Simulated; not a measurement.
# Ga6Hf4, r2SCAN: a self-consistent calculation at fixed positions

Program: an electronic-structure code (development build), plane waves with its own PAW datasets. The cell matches entry 1522706 of the Crystallography Open Database, at 1.008 times its volume per atom.

## Input

Lengths are in Å, energies in eV and positions fractional. Keys for the starting density, mixing and convergence are left out.

```yaml
crystal:
  lattice:
    - [0.0, 6.83191903, 2.74279244]
    - [4.71267078, 0.0, 2.74279244]
    - [4.71267078, 6.83191903, 0.0]
  atoms:
    - { symbol: Ga, position: [0.62, 0.62, 0.38] }
    - { symbol: Ga, position: [0.87, 0.87, 0.63] }
    - { symbol: Hf, position: [0.875, 0.125, 0.233] }
    - { symbol: Hf, position: [0.125, 0.875, 0.767] }
    - { symbol: Hf, position: [0.483, 0.017, 0.125] }
    - { symbol: Hf, position: [0.017, 0.483, 0.375] }
    - { symbol: Ga, position: [0.435, 0.565, 0.805] }
    - { symbol: Ga, position: [0.565, 0.435, 0.195] }
    - { symbol: Ga, position: [0.055, 0.445, 0.685] }
    - { symbol: Ga, position: [0.445, 0.055, 0.815] }
kpoints:
  mp_grid: { grid: [4, 4, 4], shift: [0.0, 0.0, 0.0] }
magnetization:
  spin_polarized: false
scf:
  occupations: { method: fermi_dirac, width: 0.0254 }
  lower_state_search: "off"
hamiltonian:
  pseudopotentials: { kind: paw }
  xc: r2scan
basis:
  ecutwfc: 500
```

## Result

- Free energy: -85678.8836 eV per cell, -8567.8884 eV per atom (its zero depends on the PAW datasets)
- Energy extrapolated to zero smearing: -85678.8748 eV per cell
- Valence electrons: 182
- k-points at the start of the run: 18
- Spin: not polarised

Electrons near each atom are the smooth valence density's integral over a sphere (radii in Å: Ga 1.40, Hf 1.40). The spheres may overlap, only waves up to 11 Å⁻¹ are summed, and the values aren't ionic charges.

| Atom | Electrons |
|---|---|
| Ga 1 | 12.35 |
| Ga 2 | 12.35 |
| Hf 3 | 23.92 |
| Hf 4 | 23.92 |
| Hf 5 | 23.92 |
| Hf 6 | 23.92 |
| Ga 7 | 12.37 |
| Ga 8 | 12.37 |
| Ga 9 | 12.37 |
| Ga 10 | 12.37 |

Long-wave Fourier components of the smooth valence density, as its integral over the cell times exp(-iG·r), in electrons:

| h k l | d, Å | Re | Im |
|---|---|---|---|
| 0 0 1 | 4.479 | -3.43 | -9.74 |
| 0 1 0 | 4.479 | 9.74 | 3.43 |
| 1 0 0 | 4.479 | 9.74 | 3.43 |
| 1 1 1 | 4.479 | -3.43 | 9.74 |
| 1 1 2 | 3.879 | -20.5 | 0.00 |
| 1 -1 0 | 3.879 | -20.5 | 0.00 |
| 2 0 2 | 3.416 | -3.26 | 0.00 |
| 1 0 2 | 3.284 | -1.90 | 14.3 |
| 1 -1 1 | 3.284 | 14.3 | 1.90 |
| 2 0 1 | 3.284 | 14.3 | -1.90 |
| 2 1 2 | 3.284 | -1.90 | -14.3 |
| 2 1 3 | 2.766 | -52.9 | 0.00 |
| 2 -1 1 | 2.766 | 52.9 | 0.00 |
| 0 1 2 | 2.674 | -19.4 | -28.0 |

This state isn't known to be the ground state.
